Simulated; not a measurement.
# Hg2Br8PtRb2, a composed functional: a self-consistent calculation at fixed positions

Program: an electronic-structure code (development build), plane waves with its own PAW datasets. The cell is a slab in vacuum. It was generated, and needn't be a real material.

## Input

Lengths are in Å, energies in eV and positions fractional. Keys for the starting density, mixing and convergence are left out.

```yaml
crystal:
  lattice:
    - [10.190186, 0.0, 0.0]
    - [2.066921, 6.885889, 0.0]
    - [0.0, 0.0, 18.138875]
  atoms:
    - { symbol: Hg, position: [0.644907, 0.23703, 0.121211] }
    - { symbol: Hg, position: [0.409213, 0.88582, 0.018685] }
    - { symbol: Br, position: [0.703425, 0.005413, 0.042851] }
    - { symbol: Br, position: [0.370803, 0.213363, 0.093867] }
    - { symbol: Br, position: [0.936152, 0.117628, 0.201944] }
    - { symbol: Br, position: [0.185085, 0.757488, 0.105604] }
    - { symbol: Br, position: [0.236776, 0.403943, 0.277692] }
    - { symbol: Br, position: [0.873225, 0.425953, 0.044596] }
    - { symbol: Pt, position: [0.034692, 0.121674, 0.073481] }
    - { symbol: Rb, position: [0.924736, 0.599528, 0.200475] }
    - { symbol: Rb, position: [0.234938, 0.981965, 0.281842] }
    - { symbol: Br, position: [0.566086, 0.583142, 0.205622] }
    - { symbol: Br, position: [0.610964, 0.989952, 0.291635] }
kpoints:
  mp_grid: { grid: [2, 3, 1], shift: [0.0, 0.5, 0.0] }
magnetization:
  spin_polarized: false
scf:
  occupations: { method: fermi_dirac }
  lower_state_search: "off"
hamiltonian:
  pseudopotentials: { kind: paw }
  xc: { exchange: slater, correlation: none }
basis:
  ecutwfc: 420
```

## Result

- Free energy: -65631.2966 eV per cell, -5048.5613 eV per atom (its zero depends on the PAW datasets)
- Energy extrapolated to zero smearing: -65631.1070 eV per cell
- Valence electrons: 132
- k-points at the start of the run: 4
- Spin: not polarised

Electrons near each atom are the smooth valence density's integral over a sphere (radii in Å: Hg 1.40, Br 1.40, Pt 1.40, Rb 1.40). The spheres may overlap, only waves up to 11 Å⁻¹ are summed, and the values aren't ionic charges.

| Atom | Electrons |
|---|---|
| Hg 1 | 18.70 |
| Hg 2 | 18.36 |
| Br 3 | 6.36 |
| Br 4 | 5.89 |
| Br 5 | 5.95 |
| Br 6 | 5.88 |
| Br 7 | 5.92 |
| Br 8 | 6.05 |
| Pt 9 | 16.69 |
| Rb 10 | 7.41 |
| Rb 11 | 7.42 |
| Br 12 | 5.84 |
| Br 13 | 5.81 |

Long-wave Fourier components of the smooth valence density, as its integral over the cell times exp(-iG·r), in electrons:

| h k l | d, Å | Re | Im |
|---|---|---|---|
| 0 0 1 | 18.139 | 75.7 | -78.9 |
| 1 0 0 | 9.760 | -6.74 | -0.30 |
| 0 0 2 | 9.069 | 7.98 | -58.4 |
| 1 0 1 | 8.595 | -2.66 | 2.76 |
| 1 0 -1 | 8.595 | -7.25 | 3.74 |
| 0 1 0 | 6.886 | 30.3 | -18.9 |
| 1 0 2 | 6.644 | 5.42 | -6.73 |
| 1 0 -2 | 6.644 | -19.3 | 0.89 |
| 1 1 0 | 6.589 | 8.77 | -17.7 |
| 0 1 1 | 6.438 | 7.39 | -22.7 |
| 0 1 -1 | 6.438 | 37.6 | -2.40 |
| 1 1 1 | 6.193 | 10.2 | -24.4 |
| 1 1 -1 | 6.193 | 12.4 | -10.8 |
| 0 0 3 | 6.046 | 8.60 | -27.2 |

This state isn't known to be the ground state.
